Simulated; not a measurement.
# Mn2Fe, PBE with spin-orbit coupling: a self-consistent calculation at fixed positions

Program: an electronic-structure code (development build), plane waves with its own PAW datasets. The cell is a known structure type with other elements put in, at an estimated volume. It was generated, and needn't be a real material.

## Input

Lengths are in Å, energies in eV and positions fractional. Keys for the starting density, mixing and convergence are left out.

```yaml
crystal:
  lattice:
    - [2.65180336, 0.0, 0.0]
    - [-1.32590168, 2.29652907, 0.0]
    - [0.0, 0.0, 6.49543322]
  atoms:
    - { symbol: Mn, position: [0.0, 0.0, 0.0], spin: 3.41, spin_axis: [0.32525, 0.11489, -0.93862] }
    - { symbol: Fe, position: [0.333333333, 0.666666667, 0.333333333], spin: 3.03, spin_axis: [0.00815, -0.52394, -0.85171] }
    - { symbol: Mn, position: [0.666666667, 0.333333333, 0.666666667], spin: 3.41, spin_axis: [0.74692, 0.12827, -0.65242] }
kpoints:
  mp_grid: { grid: [8, 8, 3], shift: [0.0, 0.0, 0.5] }
magnetization:
  noncollinear: true
  spin_orbit: true
scf:
  occupations: { method: fermi_dirac, width: 0.065 }
hamiltonian:
  pseudopotentials: { kind: paw_fr }
  xc: pbe
basis:
  ecutwfc: 420
```

## Result

The moments were held by a constraint that the input above leaves out: spin_locking {"lock_directions": true}.

- Free energy: -12277.5925 eV per cell, -4092.5308 eV per atom (its zero depends on the PAW datasets)
- Energy extrapolated to zero smearing: -12277.5535 eV per cell
- Valence electrons: 46
- k-points at the start of the run: 192
- Spin: spinor wavefunctions
- Total spin moment of the cell: about (2.1, -0.8, -5.1) μB

Electrons near each atom are the smooth valence density's integral over a sphere (radii in Å: Mn 1.40, Fe 1.40). The spheres may overlap, only waves up to 11 Å⁻¹ are summed, and the values aren't ionic charges. The spin moments are the program's own, under a smooth weight round each atom that overlaps its neighbours', so an atom can show some of a neighbour's spin and they needn't add up to the total.

| Atom | Electrons | Spin moment (x, y, z), μB |
|---|---|---|
| Mn 1 | 14.59 | 0.61, 0.21, -1.76 |
| Fe 2 | 15.66 | 0.03, -1.21, -1.99 |
| Mn 3 | 14.59 | 1.34, 0.23, -1.19 |

Long-wave Fourier components of the smooth valence density, as its integral over the cell times exp(-iG·r), in electrons:

| h k l | d, Å | Re | Im |
|---|---|---|---|
| 0 0 1 | 6.495 | -0.51 | -0.88 |
| 0 0 2 | 3.248 | -0.52 | 0.90 |
| 1 0 0 | 2.296 | -0.48 | -0.84 |
| 1 -1 0 | 2.296 | -0.48 | 0.84 |
| 0 1 0 | 2.296 | -0.48 | 0.84 |
| 1 0 1 | 2.165 | -0.47 | 0.82 |
| 1 0 -1 | 2.165 | 25.0 | 0.00 |
| 1 -1 1 | 2.165 | 25.0 | 0.00 |
| 1 -1 -1 | 2.165 | -0.47 | -0.82 |
| 0 1 1 | 2.165 | 25.0 | 0.00 |
| 0 1 -1 | 2.165 | -0.47 | -0.82 |
| 0 0 3 | 2.165 | 25.1 | 0.00 |
| 1 0 2 | 1.875 | 21.7 | 0.00 |
| 1 0 -2 | 1.875 | -0.43 | 0.76 |
